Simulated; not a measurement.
# Mn2O4, PBE +U: a self-consistent calculation at fixed positions

Program: an electronic-structure code (development build), plane waves with its own PAW datasets. The cell is a known structure type with other elements put in, at an estimated volume. It was generated, and needn't be a real material.

## Input

Lengths are in Å, energies in eV and positions fractional. Keys for the starting density, mixing and convergence are left out.

```yaml
crystal:
  lattice:
    - [4.47806219, 0.0, 0.0]
    - [0.0, 4.47806219, 0.0]
    - [0.0, 0.0, 2.94366169]
  atoms:
    - { symbol: Mn, position: [0.0, 0.0, 0.0], spin: 3.0 }
    - { symbol: Mn, position: [0.5, 0.5, 0.5], spin: 3.0 }
    - { symbol: O, position: [0.304, 0.304, 0.0] }
    - { symbol: O, position: [0.696, 0.696, 0.0] }
    - { symbol: O, position: [0.804, 0.196, 0.5] }
    - { symbol: O, position: [0.196, 0.804, 0.5] }
kpoints:
  mp_grid: { grid: [4, 4, 6], shift: [0.0, 0.0, 0.0] }
magnetization:
  spin_polarized: true
scf:
  occupations: { method: gaussian, width: 0.0323 }
hamiltonian:
  pseudopotentials: { kind: paw }
  xc: pbe
  hubbard:
    projectors: all-electron-ortho-atomic
    sites: [{ species: Mn, l: d, u_eff: 3.84 }]
basis:
  ecutwfc: 420
```

## Result

- Free energy: -10062.3139 eV per cell, -1677.0523 eV per atom (its zero depends on the PAW datasets)
- Energy extrapolated to zero smearing: -10062.3134 eV per cell
- Valence electrons: 54
- k-points at the start of the run: 24
- Spin: collinear
- Total spin moment of the cell: about 6.1 μB

Electrons near each atom are the smooth valence density's integral over a sphere (radii in Å: Mn 1.40, O 0.95). The spheres may overlap, only waves up to 11 Å⁻¹ are summed, and the values aren't ionic charges. The spin moments are the program's own, from other spheres that don't overlap.

| Atom | Electrons | Spin moment, μB |
|---|---|---|
| Mn 1 | 15.45 | 2.81 |
| Mn 2 | 15.45 | 2.81 |
| O 3 | 5.70 | -0.09 |
| O 4 | 5.70 | -0.09 |
| O 5 | 5.70 | -0.09 |
| O 6 | 5.70 | -0.09 |

Long-wave Fourier components of the smooth valence density, as its integral over the cell times exp(-iG·r), in electrons:

| h k l | d, Å | Re | Im |
|---|---|---|---|
| 1 1 0 | 3.167 | 22.8 | 0.00 |
| 1 -1 0 | 3.167 | 22.8 | 0.00 |
| 0 1 1 | 2.460 | 12.7 | 0.00 |
| 0 1 -1 | 2.460 | 12.7 | 0.00 |
| 1 0 1 | 2.460 | 12.7 | 0.00 |
| 1 0 -1 | 2.460 | 12.7 | 0.00 |
| 0 2 0 | 2.239 | 5.83 | 0.00 |
| 2 0 0 | 2.239 | 5.83 | 0.00 |
| 1 1 1 | 2.156 | -11.8 | 0.00 |
| 1 1 -1 | 2.156 | -11.8 | 0.00 |
| 1 -1 1 | 2.156 | 11.8 | 0.00 |
| 1 -1 -1 | 2.156 | 11.8 | 0.00 |
| 1 2 0 | 2.003 | 7.18 | 0.00 |
| 1 -2 0 | 2.003 | -7.18 | 0.00 |

This state isn't known to be the ground state.
